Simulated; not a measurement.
# U2Cl8, PBE: a self-consistent calculation at fixed positions

Program: an electronic-structure code (development build), plane waves with its own PAW datasets. The cell matches entry 1530722 of the Crystallography Open Database, at 1.034 times its volume per atom.

## Input

Lengths are in Å, energies in eV and positions fractional. Keys for the starting density, mixing and convergence are left out.

```yaml
crystal:
  lattice:
    - [-4.197909, 4.197909, 3.783013]
    - [4.197909, -4.197909, 3.783013]
    - [4.197909, 4.197909, -3.783013]
  atoms:
    - { symbol: U, position: [0.0, 0.0, 0.0] }
    - { symbol: U, position: [0.75, 0.25, 0.5] }
    - { symbol: Cl, position: [0.2368, 0.9255, 0.3113] }
    - { symbol: Cl, position: [0.6755, 0.8642, 0.1887] }
    - { symbol: Cl, position: [0.6142, 0.9255, 0.6887] }
    - { symbol: Cl, position: [0.6755, 0.4868, 0.8113] }
    - { symbol: Cl, position: [0.5132, 0.3245, 0.1887] }
    - { symbol: Cl, position: [0.0745, 0.7632, 0.6887] }
    - { symbol: Cl, position: [0.1358, 0.3245, 0.8113] }
    - { symbol: Cl, position: [0.0745, 0.3858, 0.3113] }
kpoints:
  mp_grid: { grid: [3, 3, 3], shift: [0.0, 0.0, 0.0] }
magnetization:
  spin_polarized: false
scf:
  occupations: { method: fermi_dirac }
  lower_state_search: "off"
hamiltonian:
  pseudopotentials: { kind: paw }
  xc: pbe
basis:
  ecutwfc: 420
```

## Result

- Free energy: -36833.2308 eV per cell, -3683.3231 eV per atom (its zero depends on the PAW datasets)
- Energy extrapolated to zero smearing: -36832.7810 eV per cell
- Valence electrons: 84
- k-points at the start of the run: 6
- Spin: not polarised

Electrons near each atom are the smooth valence density's integral over a sphere (radii in Å: U 1.40, Cl 1.28). The spheres may overlap, only waves up to 11 Å⁻¹ are summed, and the values aren't ionic charges.

| Atom | Electrons |
|---|---|
| U 1 | 10.74 |
| U 2 | 10.74 |
| Cl 3 | 6.22 |
| Cl 4 | 6.22 |
| Cl 5 | 6.22 |
| Cl 6 | 6.22 |
| Cl 7 | 6.22 |
| Cl 8 | 6.22 |
| Cl 9 | 6.22 |
| Cl 10 | 6.22 |

Long-wave Fourier components of the smooth valence density, as the integral over the cell of the density times exp(-iG·r), in electrons:

| h k l | d, Å | Re | Im |
|---|---|---|---|
| 0 1 0 | 5.620 | 9.43 | -9.43 |
| 0 1 -1 | 5.620 | 9.43 | 9.43 |
| 1 0 0 | 5.620 | 9.43 | 9.43 |
| 1 0 -1 | 5.620 | 9.43 | -9.43 |
| 1 -1 1 | 4.198 | 21.7 | 0.00 |
| 1 -1 -1 | 4.198 | 21.7 | 0.00 |
| 0 1 1 | 3.363 | -0.23 | -0.23 |
| 0 1 -2 | 3.363 | -0.23 | 0.23 |
| 1 0 1 | 3.363 | -0.23 | 0.23 |
| 1 0 -2 | 3.363 | -0.23 | -0.23 |
| 1 -2 0 | 3.363 | -0.23 | 0.23 |
| 1 -2 1 | 3.363 | -0.23 | -0.23 |
| 2 -1 0 | 3.363 | -0.23 | 0.23 |
| 2 -1 -1 | 3.363 | -0.23 | -0.23 |

This state isn't known to be the ground state.
